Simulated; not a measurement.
# NaWO3, PBE: a self-consistent calculation at fixed positions

Program: an electronic-structure code (development build), plane waves with its own PAW datasets. The cell is strained, with displaced atoms. It was generated, and needn't be a real material.

## Input

Lengths are in Å, energies in eV and positions fractional. Keys for the starting density, mixing and convergence are left out.

```yaml
crystal:
  lattice:
    - [3.897531, -0.012711, 0.061756]
    - [-0.012711, 3.895551, 0.014435]
    - [0.061756, 0.014435, 3.914802]
  atoms:
    - { symbol: Na, position: [0.01209, 0.980778, 0.923104] }
    - { symbol: W, position: [0.507491, 0.467579, 0.52777] }
    - { symbol: O, position: [0.448108, 0.500345, 0.992734] }
    - { symbol: O, position: [0.970725, 0.506938, 0.555666] }
    - { symbol: O, position: [0.421631, 0.967392, 0.505813] }
kpoints:
  mp_grid: { grid: [5, 5, 5], shift: [0.0, 0.0, 0.5] }
magnetization:
  spin_polarized: false
scf:
  occupations: { method: fermi_dirac }
  lower_state_search: "off"
hamiltonian:
  pseudopotentials: { kind: paw }
  xc: pbe
basis:
  ecutwfc: 420
```

## Result

- Free energy: -13575.6523 eV per cell, -2715.1305 eV per atom (its zero depends on the PAW datasets)
- Energy extrapolated to zero smearing: -13575.6200 eV per cell
- Valence electrons: 41
- k-points at the start of the run: 63
- Spin: not polarised

Electrons near each atom are the smooth valence density's integral over a sphere (radii in Å: Na 1.40, W 1.40, O 0.95). The spheres may overlap, only waves up to 11 Å⁻¹ are summed, and the values aren't ionic charges.

| Atom | Electrons |
|---|---|
| Na 1 | 8.37 |
| W 2 | 13.39 |
| O 3 | 5.80 |
| O 4 | 5.83 |
| O 5 | 5.78 |

Long-wave Fourier components of the smooth valence density, as the integral over the cell of the density times exp(-iG·r), in electrons:

| h k l | d, Å | Re | Im |
|---|---|---|---|
| 0 0 1 | 3.913 | -7.30 | 7.19 |
| 1 0 0 | 3.896 | -6.15 | -3.27 |
| 0 1 0 | 3.895 | -6.84 | 0.32 |
| 1 0 1 | 2.806 | 8.03 | 2.09 |
| 0 1 1 | 2.771 | 7.29 | 1.31 |
| 1 -1 0 | 2.764 | 8.42 | -3.75 |
| 0 1 -1 | 2.750 | 7.66 | 0.60 |
| 1 1 0 | 2.745 | 9.34 | -0.73 |
| 1 0 -1 | 2.718 | 7.70 | -3.80 |
| 1 1 1 | 2.277 | 9.64 | 5.81 |
| 1 -1 1 | 2.276 | 11.3 | 5.49 |
| 1 -1 -1 | 2.240 | 9.21 | 0.72 |
| 1 1 -1 | 2.219 | 9.59 | 0.90 |
| 0 0 2 | 1.957 | 14.6 | 1.20 |

This state isn't known to be the ground state.
